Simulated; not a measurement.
# La2S2O2Ag2, PBE: a self-consistent calculation at fixed positions

Program: an electronic-structure code (development build), plane waves with its own PAW datasets. The cell is strained, with displaced atoms. It was generated, and needn't be a real material.

## Input

Lengths are in Å, energies in eV and positions fractional. Keys for the starting density, mixing and convergence are left out.

```yaml
crystal:
  lattice:
    - [4.285435, -0.050144, 0.125084]
    - [-0.050144, 4.023979, 0.128982]
    - [0.278741, 0.287426, 9.229085]
  atoms:
    - { symbol: La, position: [0.206039, 0.302852, 0.133967] }
    - { symbol: La, position: [0.75063, 0.740725, 0.84936] }
    - { symbol: S, position: [0.240704, 0.292974, 0.691481] }
    - { symbol: S, position: [0.822521, 0.743181, 0.298871] }
    - { symbol: O, position: [0.754548, 0.247892, 0.988148] }
    - { symbol: O, position: [0.303597, 0.72757, 0.99337] }
    - { symbol: Ag, position: [0.744576, 0.235954, 0.48675] }
    - { symbol: Ag, position: [0.26331, 0.786477, 0.51924] }
kpoints:
  mp_grid: { grid: [4, 5, 2], shift: [0.5, 0.0, 0.0] }
magnetization:
  spin_polarized: false
scf:
  occupations: { method: fermi_dirac }
  lower_state_search: "off"
hamiltonian:
  pseudopotentials: { kind: paw }
  xc: pbe
basis:
  ecutwfc: 420
```

## Result

- Free energy: -30630.2240 eV per cell, -3828.7780 eV per atom (its zero depends on the PAW datasets)
- Energy extrapolated to zero smearing: -30630.2240 eV per cell
- Valence electrons: 84
- k-points at the start of the run: 20
- Spin: not polarised

Electrons near each atom are the smooth valence density's integral over a sphere (radii in Å: La 1.40, S 1.32, O 0.95, Ag 1.40). The spheres may overlap, only waves up to 11 Å⁻¹ are summed, and the values aren't ionic charges.

| Atom | Electrons |
|---|---|
| La 1 | 8.33 |
| La 2 | 8.25 |
| S 3 | 5.30 |
| S 4 | 5.29 |
| O 5 | 5.65 |
| O 6 | 5.72 |
| Ag 7 | 18.00 |
| Ag 8 | 18.05 |

Long-wave Fourier components of the smooth valence density, as its integral over the cell times exp(-iG·r), in electrons:

| h k l | d, Å | Re | Im |
|---|---|---|---|
| 0 0 1 | 9.203 | -15.8 | 1.87 |
| 0 0 2 | 4.601 | 32.1 | -0.60 |
| 1 0 0 | 4.279 | 0.42 | 0.18 |
| 0 1 0 | 4.017 | 0.55 | 0.05 |
| 1 0 1 | 3.973 | 1.34 | -2.60 |
| 1 0 -1 | 3.793 | -0.15 | 2.83 |
| 0 1 1 | 3.771 | -10.6 | 0.80 |
| 0 1 -1 | 3.598 | -1.83 | -0.36 |
| 1 0 2 | 3.232 | -22.3 | -0.96 |
| 0 1 2 | 3.127 | -1.81 | -0.70 |
| 0 0 3 | 3.068 | -18.2 | 2.26 |
| 1 0 -2 | 3.043 | 12.4 | 0.07 |
| 1 -1 0 | 2.969 | -21.6 | 2.77 |
| 0 1 -2 | 2.934 | 9.21 | -2.45 |

This state isn't known to be the ground state.
